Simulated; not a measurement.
# H4Cu4S8, PBEsol: a self-consistent calculation at fixed positions

Program: an electronic-structure code (development build), plane waves with its own PAW datasets. The cell is a known structure type with other elements put in, at an estimated volume. It was generated, and needn't be a real material.

## Input

Lengths are in Å, energies in eV and positions fractional. Keys for the starting density, mixing and convergence are left out.

```yaml
crystal:
  lattice:
    - [12.236598, 0.0, 0.0]
    - [0.0, 3.632355, 0.0]
    - [0.0, 0.0, 5.753749]
  atoms:
    - { symbol: H, position: [0.13475, 0.25, 0.4937] }
    - { symbol: H, position: [0.36525, 0.75, 0.9937] }
    - { symbol: H, position: [0.63475, 0.25, 0.0063] }
    - { symbol: H, position: [0.86525, 0.75, 0.5063] }
    - { symbol: Cu, position: [0.4466, 0.25, 0.3901] }
    - { symbol: Cu, position: [0.0534, 0.75, 0.8901] }
    - { symbol: Cu, position: [0.9466, 0.25, 0.1099] }
    - { symbol: Cu, position: [0.5534, 0.75, 0.6099] }
    - { symbol: S, position: [0.2921, 0.25, 0.2287] }
    - { symbol: S, position: [0.2079, 0.75, 0.7287] }
    - { symbol: S, position: [0.7921, 0.25, 0.2713] }
    - { symbol: S, position: [0.7079, 0.75, 0.7713] }
    - { symbol: S, position: [0.4617, 0.25, 0.7607] }
    - { symbol: S, position: [0.0383, 0.75, 0.2607] }
    - { symbol: S, position: [0.9617, 0.25, 0.7393] }
    - { symbol: S, position: [0.5383, 0.75, 0.2393] }
kpoints:
  mp_grid: { grid: [2, 5, 3], shift: [0.0, 0.0, 0.5] }
magnetization:
  spin_polarized: false
scf:
  occupations: { method: fermi_dirac }
  lower_state_search: "off"
hamiltonian:
  pseudopotentials: { kind: paw }
  xc: pbesol
basis:
  ecutwfc: 420
```

## Result

- Free energy: -33486.3212 eV per cell, -2092.8951 eV per atom (its zero depends on the PAW datasets)
- Energy extrapolated to zero smearing: -33486.1042 eV per cell
- Valence electrons: 128
- k-points at the start of the run: 12
- Spin: not polarised

Electrons near each atom are the smooth valence density's integral over a sphere (radii in Å: H 0.66, Cu 1.40, S 1.32). The spheres may overlap, only waves up to 11 Å⁻¹ are summed, and the values aren't ionic charges.

| Atom | Electrons |
|---|---|
| H 1 | 0.38 |
| H 2 | 0.38 |
| H 3 | 0.38 |
| H 4 | 0.38 |
| Cu 5 | 19.17 |
| Cu 6 | 19.17 |
| Cu 7 | 19.17 |
| Cu 8 | 19.17 |
| S 9 | 5.04 |
| S 10 | 5.04 |
| S 11 | 5.04 |
| S 12 | 5.04 |
| S 13 | 5.28 |
| S 14 | 5.28 |
| S 15 | 5.28 |
| S 16 | 5.28 |

Long-wave Fourier components of the smooth valence density, as its integral over the cell times exp(-iG·r), in electrons:

| h k l | d, Å | Re | Im |
|---|---|---|---|
| 2 0 0 | 6.118 | 55.0 | 0.00 |
| 1 0 1 | 5.207 | 46.0 | 0.00 |
| 1 0 -1 | 5.207 | 46.0 | 0.00 |
| 2 0 1 | 4.191 | 26.4 | 0.00 |
| 2 0 -1 | 4.191 | -26.4 | 0.00 |
| 3 0 1 | 3.328 | 27.4 | 0.00 |
| 3 0 -1 | 3.328 | 27.4 | 0.00 |
| 2 1 0 | 3.123 | 45.0 | 0.00 |
| 2 -1 0 | 3.123 | -45.0 | 0.00 |
| 0 1 1 | 3.071 | -37.1 | 0.00 |
| 0 1 -1 | 3.071 | 37.1 | 0.00 |
| 4 0 0 | 3.059 | 22.2 | 0.00 |
| 1 1 1 | 2.979 | 14.8 | 0.00 |
| 1 1 -1 | 2.979 | 14.8 | 0.00 |

This state isn't known to be the ground state.
